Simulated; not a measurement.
# Tl4S4, RPBE: a self-consistent calculation at fixed positions

Program: an electronic-structure code (development build), plane waves with its own PAW datasets. The cell is a known structure type with other elements put in, at an estimated volume, with no exact symmetry. It was generated, and needn't be a real material.

## Input

Lengths are in Å, energies in eV and positions fractional. Keys for the starting density, mixing and convergence are left out.

```yaml
crystal:
  lattice:
    - [2.06843411, 3.68280272, 0.05975362]
    - [-1.88243549, 3.57541634, 0.05337532]
    - [0.02274343, 0.23291146, 14.41697683]
  atoms:
    - { symbol: Tl, position: [0.339622, 0.335609, 0.10222] }
    - { symbol: Tl, position: [0.680803, 0.66171, 0.594186] }
    - { symbol: Tl, position: [0.313077, 0.375023, 0.399395] }
    - { symbol: Tl, position: [0.661187, 0.669724, 0.892202] }
    - { symbol: S, position: [0.96171, 0.056646, 0.996701] }
    - { symbol: S, position: [0.00629, 0.006717, 0.507391] }
    - { symbol: S, position: [0.654004, 0.681339, 0.25472] }
    - { symbol: S, position: [0.314011, 0.333968, 0.751144] }
kpoints:
  mp_grid: { grid: [5, 5, 2], shift: [0.0, 0.0, 0.5] }
magnetization:
  spin_polarized: false
scf:
  occupations: { method: fermi_dirac }
  lower_state_search: "off"
hamiltonian:
  pseudopotentials: { kind: paw }
  xc: rpbe
basis:
  ecutwfc: 420
```

## Result

- Free energy: -49458.0713 eV per cell, -6182.2589 eV per atom (its zero depends on the PAW datasets)
- Energy extrapolated to zero smearing: -49457.9955 eV per cell
- Valence electrons: 76
- k-points at the start of the run: 25
- Spin: not polarised

Electrons near each atom are the smooth valence density's integral over a sphere (radii in Å: Tl 1.40, S 1.32). The spheres may overlap, only waves up to 11 Å⁻¹ are summed, and the values aren't ionic charges.

| Atom | Electrons |
|---|---|
| Tl 1 | 11.19 |
| Tl 2 | 11.25 |
| Tl 3 | 11.20 |
| Tl 4 | 11.18 |
| S 5 | 5.31 |
| S 6 | 5.36 |
| S 7 | 5.04 |
| S 8 | 5.04 |

Long-wave Fourier components of the smooth valence density, as its integral over the cell times exp(-iG·r), in electrons:

| h k l | d, Å | Re | Im |
|---|---|---|---|
| 0 0 1 | 14.412 | -0.83 | 0.32 |
| 0 0 2 | 7.206 | 13.1 | 0.63 |
| 0 0 3 | 4.804 | -2.31 | 0.75 |
| 1 1 0 | 3.624 | -12.3 | 0.00 |
| 0 0 4 | 3.603 | -13.1 | -2.87 |
| 1 0 0 | 3.546 | -11.6 | 0.21 |
| 1 1 1 | 3.541 | 11.5 | -1.15 |
| 1 1 -1 | 3.489 | -11.1 | 0.82 |
| 1 0 1 | 3.457 | -12.3 | 1.23 |
| 1 0 -1 | 3.429 | 9.37 | -0.03 |
| 0 1 0 | 3.392 | -14.0 | 0.11 |
| 0 1 1 | 3.311 | -7.94 | -1.17 |
| 0 1 -1 | 3.292 | 10.9 | -3.04 |
| 1 1 2 | 3.279 | 5.65 | 0.34 |

This state isn't known to be the ground state.
